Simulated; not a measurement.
# Nd2H6, r2SCAN: a self-consistent calculation at fixed positions

Program: an electronic-structure code (development build), plane waves with its own PAW datasets. The cell is a known structure type with other elements put in, at an estimated volume. It was generated, and needn't be a real material.

## Input

Lengths are in Å, energies in eV and positions fractional. Keys for the starting density, mixing and convergence are left out.

```yaml
crystal:
  lattice:
    - [4.274944, 0.0, 0.0]
    - [0.0, 4.274944, 0.0]
    - [0.0, 0.0, 4.274944]
  atoms:
    - { symbol: Nd, position: [0.0, 0.0, 0.0] }
    - { symbol: Nd, position: [0.5, 0.5, 0.5] }
    - { symbol: H, position: [0.25, 0.0, 0.5] }
    - { symbol: H, position: [0.5, 0.75, 0.0] }
    - { symbol: H, position: [0.75, 0.0, 0.5] }
    - { symbol: H, position: [0.5, 0.25, 0.0] }
    - { symbol: H, position: [0.0, 0.5, 0.75] }
    - { symbol: H, position: [0.0, 0.5, 0.25] }
kpoints:
  mp_grid: { grid: [4, 4, 4], shift: [0.0, 0.0, 0.0] }
magnetization:
  spin_polarized: false
scf:
  occupations: { method: fermi_dirac }
  lower_state_search: standard
hamiltonian:
  pseudopotentials: { kind: paw }
  xc: r2scan
basis:
  ecutwfc: 500
```

## Result

- Free energy: -14785.3518 eV per cell, -1848.1690 eV per atom (its zero depends on the PAW datasets)
- Energy extrapolated to zero smearing: -14784.9804 eV per cell
- Valence electrons: 34
- k-points at the start of the run: 36 (the crystal's symmetry wasn't imposed)
- Spin: not polarised

Electrons near each atom are the smooth valence density's integral over a sphere (radii in Å: Nd 1.40, H 0.66). The spheres may overlap, only waves up to 11 Å⁻¹ are summed, and the values aren't ionic charges.

| Atom | Electrons |
|---|---|
| Nd 1 | 11.47 |
| Nd 2 | 11.47 |
| H 3 | 0.67 |
| H 4 | 0.67 |
| H 5 | 0.67 |
| H 6 | 0.67 |
| H 7 | 0.67 |
| H 8 | 0.67 |

Long-wave Fourier components of the smooth valence density, as its integral over the cell times exp(-iG·r), in electrons:

| h k l | d, Å | Re | Im |
|---|---|---|---|
| 0 1 1 | 3.023 | 11.6 | 0.00 |
| 0 1 -1 | 3.023 | 11.6 | 0.00 |
| 1 0 1 | 3.023 | 11.6 | 0.00 |
| 1 0 -1 | 3.023 | 11.6 | 0.00 |
| 1 1 0 | 3.023 | 11.6 | 0.00 |
| 1 -1 0 | 3.023 | 11.6 | 0.00 |
| 0 0 2 | 2.138 | 8.54 | 0.00 |
| 0 2 0 | 2.138 | 8.54 | 0.00 |
| 2 0 0 | 2.138 | 8.54 | 0.00 |
| 0 1 2 | 1.912 | 1.80 | 0.00 |
| 0 1 -2 | 1.912 | 1.80 | 0.00 |
| 0 2 1 | 1.912 | -1.80 | 0.00 |
| 0 2 -1 | 1.912 | -1.80 | 0.00 |
| 1 0 2 | 1.912 | -1.80 | 0.00 |

This state isn't known to be the ground state.
